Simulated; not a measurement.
# Tl2PdO3, PBE: a self-consistent calculation at fixed positions

Program: an electronic-structure code (development build), plane waves with its own PAW datasets. The cell is a known structure type with other elements put in, then strained and with its atoms displaced. It was generated, and needn't be a real material.

## Input

Lengths are in Å, energies in eV and positions fractional. Keys for the starting density, mixing and convergence are left out.

```yaml
crystal:
  lattice:
    - [0.013866, 0.000116, 3.614889]
    - [0.081249, -3.899762, -0.000124]
    - [6.39253, 1.817047, -1.783283]
  atoms:
    - { symbol: Tl, position: [0.35302, 0.329059, 0.709107] }
    - { symbol: Tl, position: [0.686911, 0.6137, 0.301463] }
    - { symbol: Pd, position: [0.020954, 0.060806, 0.017517] }
    - { symbol: O, position: [0.951669, 0.494296, 0.97257] }
    - { symbol: O, position: [0.180195, 0.168371, 0.30597] }
    - { symbol: O, position: [0.88353, 0.84855, 0.718814] }
kpoints:
  mp_grid: { grid: [5, 5, 3], shift: [0.0, 0.5, 0.5] }
magnetization:
  spin_polarized: false
scf:
  occupations: { method: fermi_dirac }
  lower_state_search: "off"
hamiltonian:
  pseudopotentials: { kind: paw }
  xc: pbe
basis:
  ecutwfc: 420
```

## Result

- Free energy: -31557.2854 eV per cell, -5259.5476 eV per atom (its zero depends on the PAW datasets)
- Energy extrapolated to zero smearing: -31557.2319 eV per cell
- Valence electrons: 62
- k-points at the start of the run: 38
- Spin: not polarised

Electrons near each atom are the smooth valence density's integral over a sphere (radii in Å: Tl 1.40, Pd 1.40, O 0.95). The spheres may overlap, only waves up to 11 Å⁻¹ are summed, and the values aren't ionic charges.

| Atom | Electrons |
|---|---|
| Tl 1 | 11.16 |
| Tl 2 | 11.20 |
| Pd 3 | 18.17 |
| O 4 | 5.69 |
| O 5 | 5.60 |
| O 6 | 5.53 |

Long-wave Fourier components of the smooth valence density, as its integral over the cell times exp(-iG·r), in electrons:

| h k l | d, Å | Re | Im |
|---|---|---|---|
| 0 0 1 | 6.436 | 12.2 | -0.36 |
| 0 1 0 | 3.774 | 2.40 | -7.34 |
| 0 1 -1 | 3.688 | 5.21 | -4.73 |
| 1 0 0 | 3.487 | 14.9 | -0.36 |
| 1 0 -1 | 3.473 | 12.4 | 0.62 |
| 0 0 2 | 3.218 | -3.99 | 0.94 |
| 0 1 1 | 2.946 | 9.84 | -3.41 |
| 0 1 -2 | 2.827 | 11.2 | 1.70 |
| 1 0 1 | 2.775 | 18.8 | -0.42 |
| 1 0 -2 | 2.754 | 18.2 | 0.46 |
| 1 -1 0 | 2.651 | 25.4 | -3.23 |
| 1 1 -1 | 2.650 | 25.3 | -5.12 |
| 1 1 0 | 2.480 | -1.86 | -5.57 |
| 1 -1 -1 | 2.471 | 1.19 | 3.61 |

This state isn't known to be the ground state.
